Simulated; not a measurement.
# Al12Ni8La4, a composed functional: a self-consistent calculation at fixed positions

Program: an electronic-structure code (development build), plane waves with its own PAW datasets. The cell is a slab in vacuum. It was generated, and needn't be a real material.

## Input

Lengths are in Å, energies in eV and positions fractional. Keys for the starting density, mixing and convergence are left out.

```yaml
crystal:
  lattice:
    - [6.34461, 0.0, 0.0]
    - [0.115431, 5.030623, 0.0]
    - [0.0, 0.0, 20.689979]
  atoms:
    - { symbol: Al, position: [0.109712, 0.744574, 0.169181] }
    - { symbol: Al, position: [0.311421, 0.749024, 0.474928] }
    - { symbol: Al, position: [0.273933, 0.204408, 0.197243] }
    - { symbol: Al, position: [0.54223, 0.233573, 0.492974] }
    - { symbol: Al, position: [0.52408, 0.285846, 0.012754] }
    - { symbol: Al, position: [0.73803, 0.263415, 0.309508] }
    - { symbol: Al, position: [0.577216, 0.766036, 0.075433] }
    - { symbol: Al, position: [0.888074, 0.71425, 0.36935] }
    - { symbol: Ni, position: [0.287749, 0.028694, 0.107963] }
    - { symbol: Ni, position: [0.599367, 0.986941, 0.405244] }
    - { symbol: Ni, position: [0.056765, 0.499062, 0.27875] }
    - { symbol: Ni, position: [0.330968, 0.436259, 0.575475] }
    - { symbol: Ni, position: [0.068138, 0.986728, 0.268218] }
    - { symbol: Ni, position: [0.346243, 0.936056, 0.577264] }
    - { symbol: Ni, position: [0.28869, 0.516636, 0.098421] }
    - { symbol: Ni, position: [0.550138, 0.531574, 0.411569] }
    - { symbol: Al, position: [0.997556, 0.792549, 0.061426] }
    - { symbol: Al, position: [0.238546, 0.758425, 0.342118] }
    - { symbol: Al, position: [0.098808, 0.24259, 0.028632] }
    - { symbol: Al, position: [0.341906, 0.257089, 0.327904] }
    - { symbol: La, position: [0.567459, 0.684468, 0.23188] }
    - { symbol: La, position: [0.847276, 0.719568, 0.545485] }
    - { symbol: La, position: [0.804621, 0.262243, 0.147244] }
    - { symbol: La, position: [0.05237, 0.25792, 0.440349] }
kpoints:
  mp_grid: { grid: [3, 4, 1], shift: [0.5, 0.0, 0.0] }
magnetization:
  spin_polarized: false
scf:
  occupations: { method: fermi_dirac }
  lower_state_search: "off"
hamiltonian:
  pseudopotentials: { kind: paw }
  xc: { exchange: slater, correlation: lyp }
basis:
  ecutwfc: 420
```

## Result

- Free energy: -75976.6058 eV per cell, -3165.6919 eV per atom (its zero depends on the PAW datasets)
- Energy extrapolated to zero smearing: -75976.3315 eV per cell
- Valence electrons: 224
- k-points at the start of the run: 7
- Spin: not polarised

Electrons near each atom are the smooth valence density's integral over a sphere (radii in Å: Al 1.40, Ni 1.38, La 1.40). The spheres may overlap, only waves up to 11 Å⁻¹ are summed, and the values aren't ionic charges.

| Atom | Electrons |
|---|---|
| Al 1 | 2.79 |
| Al 2 | 2.38 |
| Al 3 | 2.75 |
| Al 4 | 2.43 |
| Al 5 | 1.85 |
| Al 6 | 2.27 |
| Al 7 | 2.24 |
| Al 8 | 2.44 |
| Ni 9 | 18.31 |
| Ni 10 | 17.87 |
| Ni 11 | 18.05 |
| Ni 12 | 17.41 |
| Ni 13 | 18.03 |
| Ni 14 | 17.42 |
| Ni 15 | 18.14 |
| Ni 16 | 17.95 |
| Al 17 | 2.35 |
| Al 18 | 2.76 |
| Al 19 | 2.22 |
| Al 20 | 2.45 |
| La 21 | 8.32 |
| La 22 | 8.10 |
| La 23 | 8.32 |
| La 24 | 8.31 |

Long-wave Fourier components of the smooth valence density, as its integral over the cell times exp(-iG·r), in electrons:

| h k l | d, Å | Re | Im |
|---|---|---|---|
| 0 0 1 | 20.690 | -49.5 | -98.9 |
| 0 0 2 | 10.345 | 19.0 | -29.7 |
| 0 0 3 | 6.897 | -12.9 | -3.55 |
| 1 0 0 | 6.343 | -17.6 | -48.7 |
| 1 0 1 | 6.064 | 13.7 | -25.3 |
| 1 0 -1 | 6.064 | 28.9 | 5.45 |
| 1 0 2 | 5.407 | -91.5 | -2.59 |
| 1 0 -2 | 5.407 | 11.2 | -12.5 |
| 0 0 4 | 5.173 | -27.7 | -38.6 |
| 0 1 0 | 5.031 | -4.84 | 3.81 |
| 0 1 1 | 4.888 | 1.77 | -7.20 |
| 0 1 -1 | 4.888 | 2.44 | -10.4 |
| 1 0 3 | 4.669 | 25.9 | 38.3 |
| 1 0 -3 | 4.669 | -8.07 | -29.4 |

This state isn't known to be the ground state.
